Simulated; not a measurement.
# Nd2Pd2P2, PBE +U: a self-consistent calculation at fixed positions

Program: an electronic-structure code (development build), plane waves with its own PAW datasets. The cell is strained, with displaced atoms. It was generated, and needn't be a real material.

## Input

Lengths are in Å, energies in eV and positions fractional. Keys for the starting density, mixing and convergence are left out.

```yaml
crystal:
  lattice:
    - [2.041404, 3.609564, 0.050138]
    - [-2.125482, 3.658107, 0.033077]
    - [0.031044, 0.087419, 7.596783]
  atoms:
    - { symbol: Nd, position: [0.011262, 0.998674, 0.499655], spin: 3.0 }
    - { symbol: Nd, position: [0.006925, 0.006445, 0.995727], spin: 3.0 }
    - { symbol: Pd, position: [0.668057, 0.657284, 0.747612], spin: 1.0 }
    - { symbol: Pd, position: [0.331284, 0.326898, 0.250335], spin: 1.0 }
    - { symbol: P, position: [0.325326, 0.336212, 0.756162] }
    - { symbol: P, position: [0.65465, 0.665215, 0.252607] }
kpoints:
  mp_grid: { grid: [5, 5, 3], shift: [0.0, 0.0, 0.5] }
magnetization:
  spin_polarized: true
scf:
  occupations: { method: fermi_dirac }
hamiltonian:
  pseudopotentials: { kind: paw }
  xc: pbe
  hubbard:
    projectors: all-electron-ortho-atomic
    sites: [{ species: Nd, l: f, u_eff: 4.61 }]
basis:
  ecutwfc: 420
```

## Result

- Free energy: -30125.0873 eV per cell, -5020.8479 eV per atom (its zero depends on the PAW datasets)
- Energy extrapolated to zero smearing: -30125.0608 eV per cell
- Valence electrons: 74
- k-points at the start of the run: 38
- Spin: collinear
- Total spin moment of the cell: about 6.2 μB

Electrons near each atom are the smooth valence density's integral over a sphere (radii in Å: Nd 1.40, Pd 1.40, P 1.39). The spheres may overlap, only waves up to 11 Å⁻¹ are summed, and the values aren't ionic charges. The spin moments are the program's own, from other spheres that don't overlap.

| Atom | Electrons | Spin moment, μB |
|---|---|---|
| Nd 1 | 11.51 | 3.02 |
| Nd 2 | 11.51 | 3.02 |
| Pd 3 | 17.62 | -0.03 |
| Pd 4 | 17.60 | -0.03 |
| P 5 | 4.86 | -0.03 |
| P 6 | 4.84 | -0.03 |

Long-wave Fourier components of the smooth valence density, as its integral over the cell times exp(-iG·r), in electrons:

| h k l | d, Å | Re | Im |
|---|---|---|---|
| 0 0 1 | 7.595 | -0.19 | 0.29 |
| 0 0 2 | 3.797 | -15.8 | 0.45 |
| 0 1 0 | 3.651 | -0.04 | -0.93 |
| 1 1 0 | 3.632 | 0.27 | -2.03 |
| 1 0 0 | 3.578 | 0.31 | -1.11 |
| 1 1 1 | 3.307 | 17.8 | 1.18 |
| 0 1 1 | 3.296 | -17.6 | -1.51 |
| 0 1 -1 | 3.285 | 17.8 | 0.31 |
| 1 0 1 | 3.260 | -17.8 | 0.32 |
| 1 1 -1 | 3.248 | -17.6 | -0.97 |
| 1 0 -1 | 3.214 | 17.9 | -0.42 |
| 1 1 2 | 2.656 | 22.3 | 0.18 |
| 0 1 2 | 2.637 | 23.0 | 0.74 |
| 1 0 2 | 2.629 | 22.6 | -0.14 |

This state isn't known to be the ground state. An open f shell has many self-consistent states, and a run often ends in a higher one.
